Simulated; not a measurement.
# Tm2O10, PBE: a self-consistent calculation at fixed positions

Program: an electronic-structure code (development build), plane waves with its own PAW datasets. The cell is a known structure type with other elements put in, then strained and with its atoms displaced. It was generated, and needn't be a real material.

## Input

Lengths are in Å, energies in eV and positions fractional. Keys for the starting density, mixing and convergence are left out.

```yaml
crystal:
  lattice:
    - [-3.306479, 3.352077, 2.952687]
    - [3.278248, -3.341648, 2.908816]
    - [3.307127, 3.342297, -2.940853]
  atoms:
    - { symbol: Tm, position: [0.876903, 0.128583, 0.753634] }
    - { symbol: Tm, position: [0.121704, 0.876316, 0.249193] }
    - { symbol: O, position: [0.632087, 0.373906, 0.245182] }
    - { symbol: O, position: [0.380654, 0.620693, 0.740097] }
    - { symbol: O, position: [0.26637, 0.201958, 0.078472] }
    - { symbol: O, position: [0.209234, 0.636569, 0.938749] }
    - { symbol: O, position: [0.629991, 0.198565, 0.428655] }
    - { symbol: O, position: [0.204102, 0.270292, 0.570972] }
    - { symbol: O, position: [0.74166, 0.812111, 0.934426] }
    - { symbol: O, position: [0.794977, 0.723815, 0.429009] }
    - { symbol: O, position: [0.370661, 0.802878, 0.570681] }
    - { symbol: O, position: [0.803551, 0.379758, 0.075687] }
kpoints:
  mp_grid: { grid: [4, 4, 4], shift: [0.5, 0.5, 0.0] }
magnetization:
  spin_polarized: false
scf:
  occupations: { method: fermi_dirac }
  lower_state_search: "off"
hamiltonian:
  pseudopotentials: { kind: paw }
  xc: pbe
basis:
  ecutwfc: 420
```

## Result

- Free energy: -31475.8383 eV per cell, -2622.9865 eV per atom (its zero depends on the PAW datasets)
- Energy extrapolated to zero smearing: -31475.4400 eV per cell
- Valence electrons: 106
- k-points at the start of the run: 32
- Spin: not polarised

Electrons near each atom are the smooth valence density's integral over a sphere (radii in Å: Tm 1.40, O 0.95). The spheres may overlap, only waves up to 11 Å⁻¹ are summed, and the values aren't ionic charges.

| Atom | Electrons |
|---|---|
| Tm 1 | 21.26 |
| Tm 2 | 21.34 |
| O 3 | 5.54 |
| O 4 | 5.48 |
| O 5 | 5.56 |
| O 6 | 5.55 |
| O 7 | 5.57 |
| O 8 | 5.63 |
| O 9 | 5.58 |
| O 10 | 5.60 |
| O 11 | 5.58 |
| O 12 | 5.65 |

Long-wave Fourier components of the smooth valence density, as its integral over the cell times exp(-iG·r), in electrons:

| h k l | d, Å | Re | Im |
|---|---|---|---|
| 0 0 1 | 4.695 | 0.44 | -0.85 |
| 1 -1 0 | 4.694 | 0.60 | -0.07 |
| 1 0 0 | 4.418 | 18.0 | 0.27 |
| 0 1 -1 | 4.402 | -17.1 | -0.05 |
| 1 0 -1 | 4.399 | 18.2 | 0.89 |
| 0 1 0 | 4.357 | 17.4 | -0.30 |
| 1 -1 1 | 3.347 | -48.2 | 0.09 |
| 1 -1 -1 | 3.293 | 47.9 | 0.44 |
| 1 1 -1 | 2.931 | 0.40 | 0.08 |
| 2 -1 0 | 2.667 | -4.87 | -1.09 |
| 0 1 -2 | 2.661 | -6.58 | -0.01 |
| 1 0 1 | 2.658 | -4.82 | -0.05 |
| 1 -2 1 | 2.651 | -5.69 | -0.50 |
| 2 -1 -1 | 2.649 | 7.16 | 1.59 |

This state isn't known to be the ground state.
